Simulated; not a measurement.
# Co2O6Y2, PBE: a self-consistent calculation at fixed positions

Program: an electronic-structure code (development build), plane waves with its own PAW datasets. The cell is a known structure type with other elements put in, at an estimated volume. It was generated, and needn't be a real material.

## Input

Lengths are in Å, energies in eV and positions fractional. Keys for the starting density, mixing and convergence are left out.

```yaml
crystal:
  lattice:
    - [3.94138435, 0.0, 0.0]
    - [0.0, 3.94138435, 0.0]
    - [0.0, 0.0, 7.88276871]
  symmetry: { detect: false, time_reversal: true }
  atoms:
    - { symbol: Co, position: [0.0, 0.0, 0.0], spin: 4.0 }
    - { symbol: Co, position: [0.0, 0.0, 0.5], spin: 4.0 }
    - { symbol: O, position: [0.5, 0.0, 0.0] }
    - { symbol: O, position: [0.5, 0.0, 0.5] }
    - { symbol: O, position: [0.0, 0.5, 0.0] }
    - { symbol: O, position: [0.0, 0.5, 0.5] }
    - { symbol: O, position: [0.0, 0.0, 0.25] }
    - { symbol: O, position: [0.0, 0.0, 0.75] }
    - { symbol: "Y", position: [0.5, 0.5, 0.25] }
    - { symbol: "Y", position: [0.5, 0.5, 0.75] }
kpoints:
  mp_grid: { grid: [5, 5, 3], shift: [0.0, 0.0, 0.5] }
magnetization:
  spin_polarized: true
scf:
  occupations: { method: gaussian, width: 0.0402 }
hamiltonian:
  pseudopotentials: { kind: paw }
  xc: pbe
basis:
  ecutwfc: 420
```

## Result

- Free energy: -21358.3801 eV per cell, -2135.8380 eV per atom (its zero depends on the PAW datasets)
- Energy extrapolated to zero smearing: -21358.3760 eV per cell
- Valence electrons: 92
- k-points at the start of the run: 38
- Spin: collinear
- Total spin moment of the cell: about 2.6 μB

Electrons near each atom are the smooth valence density's integral over a sphere (radii in Å: Co 1.39, O 0.95, Y 1.40). The spheres may overlap, only waves up to 11 Å⁻¹ are summed, and the values aren't ionic charges. The spin moments are the program's own, from other spheres that don't overlap.

| Atom | Electrons | Spin moment, μB |
|---|---|---|
| Co 1 | 17.27 | 1.21 |
| Co 2 | 17.27 | 1.21 |
| O 3 | 5.61 | -0.01 |
| O 4 | 5.61 | -0.01 |
| O 5 | 5.61 | -0.01 |
| O 6 | 5.61 | -0.01 |
| O 7 | 5.61 | 0.02 |
| O 8 | 5.61 | 0.02 |
| Y 9 | 8.49 | 0.00 |
| Y 10 | 8.49 | 0.00 |

Long-wave Fourier components of the smooth valence density, as the integral over the cell of the density times exp(-iG·r), in electrons:

| h k l | d, Å | Re | Im |
|---|---|---|---|
| 0 0 2 | 3.941 | 24.8 | 0.00 |
| 0 1 0 | 3.941 | 24.7 | 0.00 |
| 1 0 0 | 3.941 | 24.8 | 0.00 |
| 0 1 2 | 2.787 | 24.8 | 0.00 |
| 0 1 -2 | 2.787 | 24.8 | 0.00 |
| 1 0 2 | 2.787 | 24.8 | 0.00 |
| 1 0 -2 | 2.787 | 24.8 | 0.00 |
| 1 1 0 | 2.787 | 24.8 | 0.00 |
| 1 -1 0 | 2.787 | 24.8 | 0.00 |
| 1 1 2 | 2.276 | -7.21 | 0.00 |
| 1 1 -2 | 2.276 | -7.21 | 0.00 |
| 1 -1 2 | 2.276 | -7.21 | 0.00 |
| 1 -1 -2 | 2.276 | -7.21 | 0.00 |
| 0 1 3 | 2.186 | 0.04 | 0.00 |

This state isn't known to be the ground state.
